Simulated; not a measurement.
# B, PBE: a self-consistent calculation at fixed positions

Program: an electronic-structure code (development build), plane waves with its own PAW datasets. The system is an isolated atom, molecule or cluster in a periodic box.

## Input

Lengths are in Å, energies in eV and positions fractional. Keys for the starting density, mixing and convergence are left out.

```yaml
crystal:
  lattice:
    - [9.625211, 0.0, 0.0]
    - [0.0, 9.542872, 0.0]
    - [0.0, 0.0, 10.250714]
  atoms:
    - { symbol: B, position: [0.5, 0.5, 0.5], spin: 1.0 }
kpoints:
  mp_grid: { grid: [1, 1, 1], shift: [0.0, 0.0, 0.0] }
magnetization:
  spin_polarized: true
scf:
  occupations: { method: gaussian, width: 0.0261 }
hamiltonian:
  pseudopotentials: { kind: paw }
  xc: pbe
basis:
  ecutwfc: 420
```

## Result

- Free energy: -149.6662 eV per cell, -149.6662 eV per atom (its zero depends on the PAW datasets)
- Energy extrapolated to zero smearing: -149.6662 eV per cell
- Valence electrons: 3
- k-points at the start of the run: 1 (the crystal's symmetry wasn't imposed)
- Spin: collinear
- Total spin moment of the cell: about 1.0 μB

Electrons near each atom are the smooth valence density's integral over a sphere (radii in Å: B 1.15). The spheres may overlap, only waves up to 11 Å⁻¹ are summed, and the values aren't ionic charges. The spin moments are the program's own, from other spheres that don't overlap.

| Atom | Electrons | Spin moment, μB |
|---|---|---|
| B 1 | 1.89 | 1.00 |

Long-wave Fourier components of the smooth valence density, as its integral over the cell times exp(-iG·r), in electrons:

| h k l | d, Å | Re | Im |
|---|---|---|---|
| 0 0 1 | 10.251 | -2.72 | 0.00 |
| 1 0 0 | 9.625 | -2.72 | 0.00 |
| 0 1 0 | 9.543 | -2.71 | 0.00 |
| 1 0 1 | 7.017 | 2.40 | 0.00 |
| 1 0 -1 | 7.017 | 2.55 | 0.00 |
| 0 1 1 | 6.985 | 2.39 | 0.00 |
| 0 1 -1 | 6.985 | 2.55 | 0.00 |
| 1 1 0 | 6.777 | 2.41 | 0.00 |
| 1 -1 0 | 6.777 | 2.53 | 0.00 |
| 1 1 1 | 5.653 | -2.06 | 0.00 |
| 1 1 -1 | 5.653 | -2.34 | 0.00 |
| 1 -1 1 | 5.653 | -2.31 | 0.00 |
| 1 -1 -1 | 5.653 | -2.30 | 0.00 |
| 0 0 2 | 5.125 | 2.06 | 0.00 |

This state isn't known to be the ground state.
